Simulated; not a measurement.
# Sn2LaTl2, r2SCAN: a self-consistent calculation at fixed positions

Program: an electronic-structure code (development build), plane waves with its own PAW datasets. The cell is a known structure type with other elements put in, then strained and with its atoms displaced. It was generated, and needn't be a real material.

## Input

Lengths are in Å, energies in eV and positions fractional. Keys for the starting density, mixing and convergence are left out.

```yaml
crystal:
  lattice:
    - [-0.042425, 5.015525, 0.039357]
    - [4.790197, -0.042425, -0.028276]
    - [2.406181, 2.441599, -5.580387]
  atoms:
    - { symbol: Sn, position: [0.385535, 0.373565, 0.243583] }
    - { symbol: Sn, position: [0.616666, 0.624868, 0.755006] }
    - { symbol: La, position: [0.01143, 0.994122, 0.996781] }
    - { symbol: Tl, position: [0.764981, 0.255157, 0.490563] }
    - { symbol: Tl, position: [0.25021, 0.739452, 0.503621] }
kpoints:
  mp_grid: { grid: [4, 4, 3], shift: [0.5, 0.5, 0.0] }
magnetization:
  spin_polarized: false
scf:
  occupations: { method: methfessel_paxton, width: 0.251 }
  lower_state_search: "off"
hamiltonian:
  pseudopotentials: { kind: paw }
  xc: r2scan
basis:
  ecutwfc: 500
```

## Result

- Free energy: -41258.9530 eV per cell, -8251.7906 eV per atom (its zero depends on the PAW datasets)
- Energy extrapolated to zero smearing: -41258.9523 eV per cell
- Valence electrons: 65
- k-points at the start of the run: 24
- Spin: not polarised

Electrons near each atom are the smooth valence density's integral over a sphere (radii in Å: Sn 1.40, La 1.40, Tl 1.40). The spheres may overlap, only waves up to 11 Å⁻¹ are summed, and the values aren't ionic charges.

| Atom | Electrons |
|---|---|
| Sn 1 | 12.43 |
| Sn 2 | 12.43 |
| La 3 | 8.12 |
| Tl 4 | 11.53 |
| Tl 5 | 11.53 |

Long-wave Fourier components of the smooth valence density, as its integral over the cell times exp(-iG·r), in electrons:

| h k l | d, Å | Re | Im |
|---|---|---|---|
| 0 0 1 | 5.585 | -12.6 | -0.22 |
| 1 0 0 | 4.602 | -8.60 | -0.41 |
| 1 0 1 | 4.548 | -8.38 | -0.31 |
| 0 1 1 | 4.420 | -9.02 | 0.23 |
| 0 1 0 | 4.384 | -9.45 | 0.15 |
| 1 -1 0 | 3.494 | 7.20 | 0.27 |
| 1 1 1 | 3.434 | 7.13 | 0.17 |
| 1 0 -1 | 3.012 | 13.1 | -0.41 |
| 1 -1 -1 | 2.988 | 19.2 | -1.67 |
| 1 0 2 | 2.967 | 14.6 | -0.10 |
| 0 1 2 | 2.956 | 14.7 | 0.47 |
| 1 -1 1 | 2.936 | 16.8 | -0.96 |
| 1 1 0 | 2.929 | 18.1 | -0.55 |
| 0 1 -1 | 2.923 | 15.9 | 0.07 |

This state isn't known to be the ground state.
